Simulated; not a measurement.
# Yb2Bi2Au2, r2SCAN: a self-consistent calculation at fixed positions

Program: an electronic-structure code (development build), plane waves with its own PAW datasets. The cell matches entry 1510603 of the Crystallography Open Database, at 1.014 times its volume per atom.

## Input

Lengths are in Å, energies in eV and positions fractional. Keys for the starting density, mixing and convergence are left out.

```yaml
crystal:
  lattice:
    - [3.43938366, 6.87876732, 3.43938366]
    - [3.43938366, 0.0, 3.43938366]
    - [-3.43938366, 0.0, 3.43938366]
  atoms:
    - { symbol: Yb, position: [0.25, 0.25, 0.0], spin: 1.0 }
    - { symbol: Yb, position: [0.75, 0.25, 0.5], spin: 1.0 }
    - { symbol: Bi, position: [0.0, 0.5, 0.5] }
    - { symbol: Bi, position: [0.5, 0.5, 0.0] }
    - { symbol: Au, position: [0.0, 0.0, 0.0] }
    - { symbol: Au, position: [0.5, 0.0, 0.5] }
kpoints:
  mp_grid: { grid: [3, 5, 4], shift: [0.5, 0.5, 0.0] }
magnetization:
  spin_polarized: true
scf:
  occupations: { method: fermi_dirac }
hamiltonian:
  pseudopotentials: { kind: paw }
  xc: r2scan
basis:
  ecutwfc: 500
```

## Result

- Free energy: -78763.1141 eV per cell, -13127.1857 eV per atom (its zero depends on the PAW datasets)
- Energy extrapolated to zero smearing: -78762.9725 eV per cell
- Valence electrons: 116
- k-points at the start of the run: 24
- Spin: collinear
- Total spin moment of the cell: about 0.2 μB

Electrons near each atom are the smooth valence density's integral over a sphere (radii in Å: Yb 1.40, Bi 1.40, Au 1.40). The spheres may overlap, only waves up to 11 Å⁻¹ are summed, and the values aren't ionic charges. The spin moments are the program's own, from other spheres that don't overlap.

| Atom | Electrons | Spin moment, μB |
|---|---|---|
| Yb 1 | 22.14 | 0.15 |
| Yb 2 | 22.14 | 0.15 |
| Bi 3 | 12.99 | 0.00 |
| Bi 4 | 12.99 | 0.00 |
| Au 5 | 17.82 | 0.00 |
| Au 6 | 17.82 | 0.00 |

Long-wave Fourier components of the smooth valence density, as the integral over the cell of the density times exp(-iG·r), in electrons:

| h k l | d, Å | Re | Im |
|---|---|---|---|
| 1 0 1 | 3.971 | 8.26 | -37.6 |
| 1 0 -1 | 3.971 | 8.26 | -37.6 |
| 2 1 0 | 3.971 | 8.28 | 37.6 |
| 0 1 0 | 3.971 | 8.27 | -37.6 |
| 1 1 1 | 3.439 | 8.91 | 0.00 |
| 2 0 0 | 3.439 | 8.91 | 0.00 |
| 1 1 -1 | 3.439 | 8.91 | 0.00 |
| 0 0 2 | 2.432 | 59.4 | 0.00 |
| 1 -1 1 | 2.432 | 59.4 | 0.00 |
| 1 -1 -1 | 2.432 | 59.4 | 0.00 |
| 2 2 0 | 2.432 | 59.3 | 0.00 |
| 3 1 1 | 2.432 | 59.4 | 0.00 |
| 3 1 -1 | 2.432 | 59.4 | 0.00 |
| 0 1 2 | 2.074 | 5.73 | -24.7 |

This state isn't known to be the ground state.
